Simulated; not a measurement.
# InCe3N, PBE +U: a self-consistent calculation at fixed positions

Program: an electronic-structure code (development build), plane waves with its own PAW datasets. The cell is a known structure type with other elements put in, at an estimated volume. It was generated, and needn't be a real material.

## Input

Lengths are in Å, energies in eV and positions fractional. Keys for the starting density, mixing and convergence are left out.

```yaml
crystal:
  lattice:
    - [4.90524385, 0.0, 0.0]
    - [0.0, 4.90524385, 0.0]
    - [0.0, 0.0, 4.90524385]
  atoms:
    - { symbol: In, position: [0.0, 0.0, 0.0] }
    - { symbol: Ce, position: [0.5, 0.5, 0.0] }
    - { symbol: Ce, position: [0.0, 0.5, 0.5] }
    - { symbol: Ce, position: [0.5, 0.0, 0.5] }
    - { symbol: "N", position: [0.5, 0.5, 0.5] }
kpoints:
  mp_grid: { grid: [4, 4, 4], shift: [0.0, 0.0, 0.0] }
magnetization:
  spin_polarized: true
scf:
  occupations: { method: fermi_dirac }
hamiltonian:
  pseudopotentials: { kind: paw }
  xc: pbe
  hubbard:
    projectors: all-electron-ortho-atomic
    sites: [{ species: Ce, l: f, u_eff: 6.22 }]
basis:
  ecutwfc: 420
```

## Result

- Free energy: -25710.0627 eV per cell, -5142.0125 eV per atom (its zero depends on the PAW datasets)
- Energy extrapolated to zero smearing: -25710.0237 eV per cell
- Valence electrons: 54
- k-points at the start of the run: 10
- Spin: collinear
- Total spin moment of the cell: about 3.2 μB

Electrons near each atom are the smooth valence density's integral over a sphere (radii in Å: In 1.40, Ce 1.40, N 1.02). The spheres may overlap, only waves up to 11 Å⁻¹ are summed, and the values aren't ionic charges. The spin moments are the program's own, from other spheres that don't overlap.

| Atom | Electrons | Spin moment, μB |
|---|---|---|
| In 1 | 11.57 | -0.03 |
| Ce 2 | 9.47 | 0.96 |
| Ce 3 | 9.47 | 0.96 |
| Ce 4 | 9.47 | 0.96 |
| N 5 | 4.93 | -0.04 |

Long-wave Fourier components of the smooth valence density, as its integral over the cell times exp(-iG·r), in electrons:

| h k l | d, Å | Re | Im |
|---|---|---|---|
| 0 0 1 | 4.905 | -2.11 | 0.00 |
| 0 1 0 | 4.905 | -2.11 | 0.00 |
| 1 0 0 | 4.905 | -2.11 | 0.00 |
| 0 1 1 | 3.469 | 6.72 | 0.00 |
| 0 1 -1 | 3.469 | 6.72 | 0.00 |
| 1 0 1 | 3.469 | 6.72 | 0.00 |
| 1 0 -1 | 3.469 | 6.72 | 0.00 |
| 1 1 0 | 3.469 | 6.72 | 0.00 |
| 1 -1 0 | 3.469 | 6.72 | 0.00 |
| 1 1 1 | 2.832 | 16.2 | 0.00 |
| 1 1 -1 | 2.832 | 16.2 | 0.00 |
| 1 -1 1 | 2.832 | 16.2 | 0.00 |
| 1 -1 -1 | 2.832 | 16.2 | 0.00 |
| 0 0 2 | 2.453 | 18.2 | 0.00 |

This state isn't known to be the ground state. An open f shell has many self-consistent states, and a run often ends in a higher one.
